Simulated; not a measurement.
# Sr2Se2Br2, a composed functional: a self-consistent calculation at fixed positions

Program: an electronic-structure code (development build), plane waves with its own PAW datasets. The cell is a known structure type with other elements put in, at an estimated volume, with no exact symmetry. It was generated, and needn't be a real material.

## Input

Lengths are in Å, energies in eV and positions fractional. Keys for the starting density, mixing and convergence are left out.

```yaml
crystal:
  lattice:
    - [4.50065017, 0.07022133, 0.06416469]
    - [0.07022133, 4.5021844, -0.03615522]
    - [0.10820579, -0.0609708, 7.84112923]
  atoms:
    - { symbol: Sr, position: [0.242022, 0.274845, 0.172309] }
    - { symbol: Sr, position: [0.759794, 0.675821, 0.841355] }
    - { symbol: Se, position: [0.753182, 0.241915, 0.031001] }
    - { symbol: Se, position: [0.301166, 0.759296, 0.01219] }
    - { symbol: Br, position: [0.203858, 0.139524, 0.647318] }
    - { symbol: Br, position: [0.793022, 0.802223, 0.332593] }
kpoints:
  mp_grid: { grid: [4, 4, 3], shift: [0.5, 0.5, 0.5] }
magnetization:
  spin_polarized: false
scf:
  occupations: { method: fermi_dirac }
  lower_state_search: "off"
hamiltonian:
  pseudopotentials: { kind: paw }
  xc: { exchange: { slater: 0.12, pbe: 0.88 }, correlation: lda }
basis:
  ecutwfc: 420
```

## Result

- Free energy: -23742.2017 eV per cell, -3957.0336 eV per atom (its zero depends on the PAW datasets)
- Energy extrapolated to zero smearing: -23742.1172 eV per cell
- Valence electrons: 66
- k-points at the start of the run: 24
- Spin: not polarised

Electrons near each atom are the smooth valence density's integral over a sphere (radii in Å: Sr 1.40, Se 1.40, Br 1.40). The spheres may overlap, only waves up to 11 Å⁻¹ are summed, and the values aren't ionic charges.

| Atom | Electrons |
|---|---|
| Sr 1 | 8.52 |
| Sr 2 | 8.39 |
| Se 3 | 15.40 |
| Se 4 | 15.38 |
| Br 5 | 6.06 |
| Br 6 | 6.07 |

Long-wave Fourier components of the smooth valence density, as its integral over the cell times exp(-iG·r), in electrons:

| h k l | d, Å | Re | Im |
|---|---|---|---|
| 0 0 1 | 7.838 | 31.6 | -4.86 |
| 0 1 0 | 4.500 | 2.02 | 0.17 |
| 1 0 0 | 4.498 | -0.51 | 0.62 |
| 1 0 1 | 3.950 | -6.79 | 1.59 |
| 0 1 -1 | 3.931 | 2.23 | 0.90 |
| 0 0 2 | 3.919 | 15.1 | -6.67 |
| 0 1 1 | 3.875 | -8.10 | -0.35 |
| 1 0 -1 | 3.854 | -2.59 | 0.97 |
| 1 1 0 | 3.232 | 7.94 | -6.27 |
| 1 -1 0 | 3.132 | -7.21 | 1.23 |
| 1 1 1 | 2.998 | 23.6 | -5.50 |
| 1 0 2 | 2.997 | -14.9 | 0.29 |
| 0 1 -2 | 2.980 | 15.9 | 3.37 |
| 1 1 -1 | 2.979 | 13.5 | -2.27 |

This state isn't known to be the ground state.
